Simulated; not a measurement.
# Na6O5Pb, r2SCAN: a self-consistent calculation at fixed positions

Program: an electronic-structure code (development build), plane waves with its own PAW datasets. The cell is strained, with displaced atoms. It was generated, and needn't be a real material.

## Input

Lengths are in Å, energies in eV and positions fractional. Keys for the starting density, mixing and convergence are left out.

```yaml
crystal:
  lattice:
    - [-0.030256, -0.066287, 5.7035]
    - [3.759714, -3.878532, 2.87679]
    - [3.854839, 3.943401, -2.918842]
  atoms:
    - { symbol: Na, position: [0.275154, 0.021816, 0.590208] }
    - { symbol: Na, position: [0.274176, 0.448925, 0.004407] }
    - { symbol: Na, position: [0.642575, 0.025492, 0.439446] }
    - { symbol: Na, position: [0.667981, 0.586873, 0.982623] }
    - { symbol: O, position: [0.036721, 0.220855, 0.309329] }
    - { symbol: O, position: [0.292391, 0.774519, 0.269225] }
    - { symbol: O, position: [0.970892, 0.724798, 0.701327] }
    - { symbol: O, position: [0.729253, 0.297662, 0.705211] }
    - { symbol: O, position: [0.432979, 0.034976, 0.989466] }
    - { symbol: Na, position: [0.741139, 0.488745, 0.510747] }
    - { symbol: Na, position: [0.234069, 0.519376, 0.495688] }
    - { symbol: Pb, position: [0.087825, 0.010642, 0.036828] }
kpoints:
  mp_grid: { grid: [4, 4, 4], shift: [0.5, 0.0, 0.0] }
magnetization:
  spin_polarized: false
scf:
  occupations: { method: fermi_dirac }
  lower_state_search: "off"
hamiltonian:
  pseudopotentials: { kind: paw }
  xc: r2scan
basis:
  ecutwfc: 500
```

## Result

- Free energy: -23695.5171 eV per cell, -1974.6264 eV per atom (its zero depends on the PAW datasets)
- Energy extrapolated to zero smearing: -23695.5171 eV per cell
- Valence electrons: 98
- k-points at the start of the run: 32
- Spin: not polarised

Electrons near each atom are the smooth valence density's integral over a sphere (radii in Å: Na 1.40, O 0.95, Pb 1.40). The spheres may overlap, only waves up to 11 Å⁻¹ are summed, and the values aren't ionic charges.

| Atom | Electrons |
|---|---|
| Na 1 | 8.88 |
| Na 2 | 8.51 |
| Na 3 | 8.58 |
| Na 4 | 8.40 |
| O 5 | 5.79 |
| O 6 | 5.84 |
| O 7 | 5.61 |
| O 8 | 5.66 |
| O 9 | 5.61 |
| Na 10 | 8.90 |
| Na 11 | 8.52 |
| Pb 12 | 12.65 |

Long-wave Fourier components of the smooth valence density, as the integral over the cell of the density times exp(-iG·r), in electrons:

| h k l | d, Å | Re | Im |
|---|---|---|---|
| 0 0 1 | 5.478 | -3.77 | 0.27 |
| 0 1 0 | 5.388 | 1.57 | -2.15 |
| 1 1 -1 | 4.646 | 8.62 | -2.77 |
| 1 0 -1 | 4.587 | 9.56 | -7.77 |
| 1 0 0 | 4.543 | 1.74 | -10.0 |
| 1 1 0 | 4.541 | 4.86 | -11.2 |
| 0 1 -1 | 3.877 | 3.13 | 7.69 |
| 0 1 1 | 3.807 | 2.71 | -2.94 |
| 1 1 -2 | 3.004 | -3.91 | 3.80 |
| 1 0 -2 | 2.972 | -4.56 | 0.53 |
| 1 2 -1 | 2.961 | 5.01 | 2.20 |
| 1 0 1 | 2.936 | -7.81 | -6.57 |
| 1 1 1 | 2.920 | -0.81 | -6.75 |
| 1 -1 0 | 2.920 | -1.84 | -7.46 |

This state isn't known to be the ground state.
